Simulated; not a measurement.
# Cu2Sc2O4, PBE: a self-consistent calculation at fixed positions

Program: an electronic-structure code (development build), plane waves with its own PAW datasets. The cell matches entry 4000156 of the Crystallography Open Database, at 1.014 times its volume per atom.

## Input

Lengths are in Å, energies in eV and positions fractional. Keys for the starting density, mixing and convergence are left out.

```yaml
crystal:
  lattice:
    - [3.22930818, 0.0, 0.0]
    - [-1.61465409, 2.79666767, 0.0]
    - [0.0, 0.0, 11.43779447]
  atoms:
    - { symbol: Cu, position: [0.3333, 0.6667, 0.25] }
    - { symbol: Cu, position: [0.6666, 0.3333, 0.75] }
    - { symbol: Sc, position: [0.0, 0.0, 0.5] }
    - { symbol: Sc, position: [0.0, 0.0, 0.0] }
    - { symbol: O, position: [0.3333, 0.6667, 0.08928] }
    - { symbol: O, position: [0.6666, 0.3333, 0.58928] }
    - { symbol: O, position: [0.3333, 0.6667, 0.41072] }
    - { symbol: O, position: [0.6667, 0.3334, 0.91072] }
kpoints:
  mp_grid: { grid: [6, 6, 2], shift: [0.0, 0.0, 0.0] }
magnetization:
  spin_polarized: false
scf:
  occupations: { method: fermi_dirac }
hamiltonian:
  pseudopotentials: { kind: paw }
  xc: pbe
basis:
  ecutwfc: 420
```

## Result

- Free energy: -19800.7696 eV per cell, -2475.0962 eV per atom (its zero depends on the PAW datasets)
- Energy extrapolated to zero smearing: -19800.7696 eV per cell
- Valence electrons: 84
- k-points at the start of the run: 40
- Spin: not polarised

Electrons near each atom are the smooth valence density's integral over a sphere (radii in Å: Cu 1.40, Sc 1.40, O 0.95). The spheres may overlap, only waves up to 11 Å⁻¹ are summed, and the values aren't ionic charges.

| Atom | Electrons |
|---|---|
| Cu 1 | 18.98 |
| Cu 2 | 18.98 |
| Sc 3 | 9.94 |
| Sc 4 | 9.94 |
| O 5 | 5.77 |
| O 6 | 5.77 |
| O 7 | 5.77 |
| O 8 | 5.77 |

Long-wave Fourier components of the smooth valence density, as its integral over the cell times exp(-iG·r), in electrons:

| h k l | d, Å | Re | Im |
|---|---|---|---|
| 0 0 2 | 5.719 | -7.06 | 0.00 |
| 0 0 4 | 2.859 | 29.9 | 0.00 |
| 0 1 0 | 2.797 | -10.8 | 0.00 |
| 1 0 0 | 2.797 | -10.8 | -0.01 |
| 1 -1 0 | 2.797 | -10.8 | -0.01 |
| 0 1 1 | 2.717 | 31.7 | 0.00 |
| 0 1 -1 | 2.717 | -31.7 | 0.00 |
| 1 0 1 | 2.717 | -31.7 | -0.01 |
| 1 0 -1 | 2.717 | 31.7 | 0.01 |
| 1 -1 1 | 2.717 | 31.7 | 0.01 |
| 1 -1 -1 | 2.717 | -31.7 | -0.01 |
| 0 1 2 | 2.512 | 20.5 | 0.00 |
| 0 1 -2 | 2.512 | 20.5 | 0.00 |
| 1 0 2 | 2.512 | 20.5 | 0.01 |

This state isn't known to be the ground state.
